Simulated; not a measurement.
# Zn4Y4, r2SCAN: a self-consistent calculation at fixed positions

Program: an electronic-structure code (development build), plane waves with its own PAW datasets. The cell is strained, with displaced atoms. It was generated, and needn't be a real material.

## Input

Lengths are in Å, energies in eV and positions fractional. Keys for the starting density, mixing and convergence are left out.

```yaml
crystal:
  lattice:
    - [3.594131, 3.665147, -3.648137]
    - [-3.614367, 3.73224, 3.694992]
    - [3.67818, 0.01331, 3.745496]
  atoms:
    - { symbol: Zn, position: [0.263022, 0.256876, 0.515625] }
    - { symbol: Zn, position: [0.756239, 0.76148, 0.500853] }
    - { symbol: Zn, position: [0.520757, 0.996062, 0.995004] }
    - { symbol: Zn, position: [0.004701, 0.495366, 0.975002] }
    - { symbol: "Y", position: [0.998877, 0.998218, 0.009543] }
    - { symbol: "Y", position: [0.505934, 0.488839, 0.998613] }
    - { symbol: "Y", position: [0.746457, 0.240768, 0.502501] }
    - { symbol: "Y", position: [0.249282, 0.707373, 0.495172] }
kpoints:
  mp_grid: { grid: [3, 3, 4], shift: [0.0, 0.0, 0.5] }
magnetization:
  spin_polarized: false
scf:
  occupations: { method: fermi_dirac }
  lower_state_search: "off"
hamiltonian:
  pseudopotentials: { kind: paw }
  xc: r2scan
basis:
  ecutwfc: 500
```

## Result

- Free energy: -28744.3320 eV per cell, -3593.0415 eV per atom (its zero depends on the PAW datasets)
- Energy extrapolated to zero smearing: -28744.2095 eV per cell
- Valence electrons: 92
- k-points at the start of the run: 18
- Spin: not polarised

Electrons near each atom are the smooth valence density's integral over a sphere (radii in Å: Zn 1.40, Y 1.40). The spheres may overlap, only waves up to 11 Å⁻¹ are summed, and the values aren't ionic charges.

| Atom | Electrons |
|---|---|
| Zn 1 | 11.20 |
| Zn 2 | 11.17 |
| Zn 3 | 11.17 |
| Zn 4 | 11.19 |
| Y 5 | 8.74 |
| Y 6 | 8.77 |
| Y 7 | 8.76 |
| Y 8 | 8.76 |

Long-wave Fourier components of the smooth valence density, as its integral over the cell times exp(-iG·r), in electrons:

| h k l | d, Å | Re | Im |
|---|---|---|---|
| 0 1 0 | 6.043 | -1.49 | -0.89 |
| 1 0 0 | 5.969 | -0.52 | 1.51 |
| 0 0 1 | 5.249 | -0.10 | 2.55 |
| 1 -1 0 | 5.144 | 0.37 | 3.70 |
| 0 1 1 | 3.992 | 2.52 | -1.90 |
| 1 0 -1 | 3.955 | -0.10 | 0.55 |
| 0 1 -1 | 3.934 | -0.01 | 1.43 |
| 1 0 1 | 3.929 | 1.06 | 1.87 |
| 1 -1 -1 | 3.708 | -12.0 | 0.47 |
| 1 1 0 | 3.698 | -12.2 | 5.84 |
| 1 -1 1 | 3.641 | -12.2 | -1.58 |
| 1 -2 0 | 3.127 | 3.27 | 0.99 |
| 2 -1 0 | 3.096 | 0.04 | -1.01 |
| 1 1 1 | 3.030 | 0.09 | -5.43 |

This state isn't known to be the ground state.
